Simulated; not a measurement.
# CuO2Ca2Br2, LDA with spin-orbit coupling: a self-consistent calculation at fixed positions

Program: an electronic-structure code (development build), plane waves with its own PAW datasets. The cell is strained, with displaced atoms. It was generated, and needn't be a real material.

## Input

Lengths are in Å, energies in eV and positions fractional. Keys for the starting density, mixing and convergence are left out.

```yaml
crystal:
  lattice:
    - [-0.00439, 3.931689, 0.004388]
    - [3.926812, -0.00439, 0.011233]
    - [1.936188, 1.953875, -8.76309]
  atoms:
    - { symbol: Cu, position: [0.96046, 0.023999, 0.990959], spin: 1, spin_axis: [0.88212, 0.01139, 0.47089] }
    - { symbol: O, position: [0.50745, 0.981384, 0.994527] }
    - { symbol: O, position: [0.984028, 0.482865, 0.000862] }
    - { symbol: Ca, position: [0.426756, 0.415102, 0.175643] }
    - { symbol: Ca, position: [0.557643, 0.582045, 0.817331] }
    - { symbol: Br, position: [0.192799, 0.190275, 0.66864] }
    - { symbol: Br, position: [0.856274, 0.78525, 0.354293] }
kpoints:
  mp_grid: { grid: [5, 5, 2], shift: [0.5, 0.0, 0.0] }
magnetization:
  noncollinear: true
  spin_orbit: true
scf:
  occupations: { method: gaussian, width: 0.0329 }
hamiltonian:
  pseudopotentials: { kind: paw_fr }
  xc: lda
basis:
  ecutwfc: 420
```

## Result

- Free energy: -16608.4811 eV per cell, -2372.6402 eV per atom (its zero depends on the PAW datasets)
- Energy extrapolated to zero smearing: -16608.4807 eV per cell
- Valence electrons: 65
- k-points at the start of the run: 50
- Spin: spinor wavefunctions, with every site's spin moment under 0.01 μB

Electrons near each atom are the smooth valence density's integral over a sphere (radii in Å: Cu 1.40, O 0.95, Ca 1.40, Br 1.40). The spheres may overlap, only waves up to 11 Å⁻¹ are summed, and the values aren't ionic charges.

| Atom | Electrons |
|---|---|
| Cu 1 | 19.38 |
| O 2 | 5.65 |
| O 3 | 5.64 |
| Ca 4 | 8.44 |
| Ca 5 | 8.49 |
| Br 6 | 6.10 |
| Br 7 | 6.05 |

Long-wave Fourier components of the smooth valence density, as its integral over the cell times exp(-iG·r), in electrons:

| h k l | d, Å | Re | Im |
|---|---|---|---|
| 0 0 1 | 8.771 | 30.8 | 1.86 |
| 0 0 2 | 4.385 | 14.4 | 2.35 |
| 1 0 0 | 3.838 | 7.13 | 3.41 |
| 0 1 0 | 3.837 | 6.52 | -2.25 |
| 1 0 1 | 3.835 | 8.73 | 3.71 |
| 0 1 1 | 3.827 | 10.0 | -1.56 |
| 0 1 -1 | 3.268 | 9.16 | -4.20 |
| 1 0 -1 | 3.266 | 7.55 | 4.32 |
| 1 0 2 | 3.259 | 10.8 | 7.88 |
| 0 1 2 | 3.251 | 10.1 | 0.40 |
| 0 0 3 | 2.924 | 17.3 | 0.92 |
| 1 -1 0 | 2.781 | 19.4 | 5.51 |
| 1 1 1 | 2.775 | 20.3 | 0.94 |
| 1 -1 1 | 2.653 | 4.41 | 7.75 |

This state isn't known to be the ground state.
